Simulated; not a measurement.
# ThSb, PBEsol with spin-orbit coupling: a self-consistent calculation at fixed positions

Program: an electronic-structure code (development build), plane waves with its own PAW datasets. The cell is a known structure type with other elements put in, at an estimated volume. It was generated, and needn't be a real material.

## Input

Lengths are in Å, energies in eV and positions fractional. Keys for the starting density, mixing and convergence are left out.

```yaml
crystal:
  lattice:
    - [0.0, 3.177126, 3.177126]
    - [3.177126, 0.0, 3.177126]
    - [3.177126, 3.177126, 0.0]
  atoms:
    - { symbol: Th, position: [0.0, 0.0, 0.0] }
    - { symbol: Sb, position: [0.5, 0.5, 0.5] }
kpoints:
  mp_grid: { grid: [5, 5, 5], shift: [0.0, 0.0, 0.0] }
magnetization:
  noncollinear: true
  spin_orbit: true
scf:
  occupations: { method: fermi_dirac, width: 0.0265 }
hamiltonian:
  pseudopotentials: { kind: paw_fr }
  xc: pbesol
basis:
  ecutwfc: 420
```

## Result

- Free energy: -19540.0358 eV per cell, -9770.0179 eV per atom (its zero depends on the PAW datasets)
- Energy extrapolated to zero smearing: -19540.0332 eV per cell
- Valence electrons: 27
- k-points at the start of the run: 10
- Spin: spinor wavefunctions, with every site's spin moment under 0.01 μB

Electrons near each atom are the smooth valence density's integral over a sphere (radii in Å: Th 1.40, Sb 1.40). The spheres may overlap, only waves up to 11 Å⁻¹ are summed, and the values aren't ionic charges.

| Atom | Electrons |
|---|---|
| Th 1 | 8.48 |
| Sb 2 | 13.35 |

Long-wave Fourier components of the smooth valence density, as its integral over the cell times exp(-iG·r), in electrons:

| h k l | d, Å | Re | Im |
|---|---|---|---|
| 0 0 1 | 3.669 | -5.02 | 0.00 |
| 0 1 0 | 3.669 | -5.02 | 0.00 |
| 1 0 0 | 3.669 | -5.02 | 0.00 |
| 1 1 1 | 3.669 | -5.02 | 0.00 |
| 0 1 1 | 3.177 | 13.5 | 0.00 |
| 1 0 1 | 3.177 | 13.5 | 0.00 |
| 1 1 0 | 3.177 | 13.5 | 0.00 |
| 0 1 -1 | 2.247 | 8.44 | 0.00 |
| 1 0 -1 | 2.247 | 8.44 | 0.00 |
| 1 1 2 | 2.247 | 8.44 | 0.00 |
| 1 2 1 | 2.247 | 8.44 | 0.00 |
| 1 -1 0 | 2.247 | 8.44 | 0.00 |
| 2 1 1 | 2.247 | 8.44 | 0.00 |
| 0 1 2 | 1.916 | -4.60 | 0.00 |

This state isn't known to be the ground state.
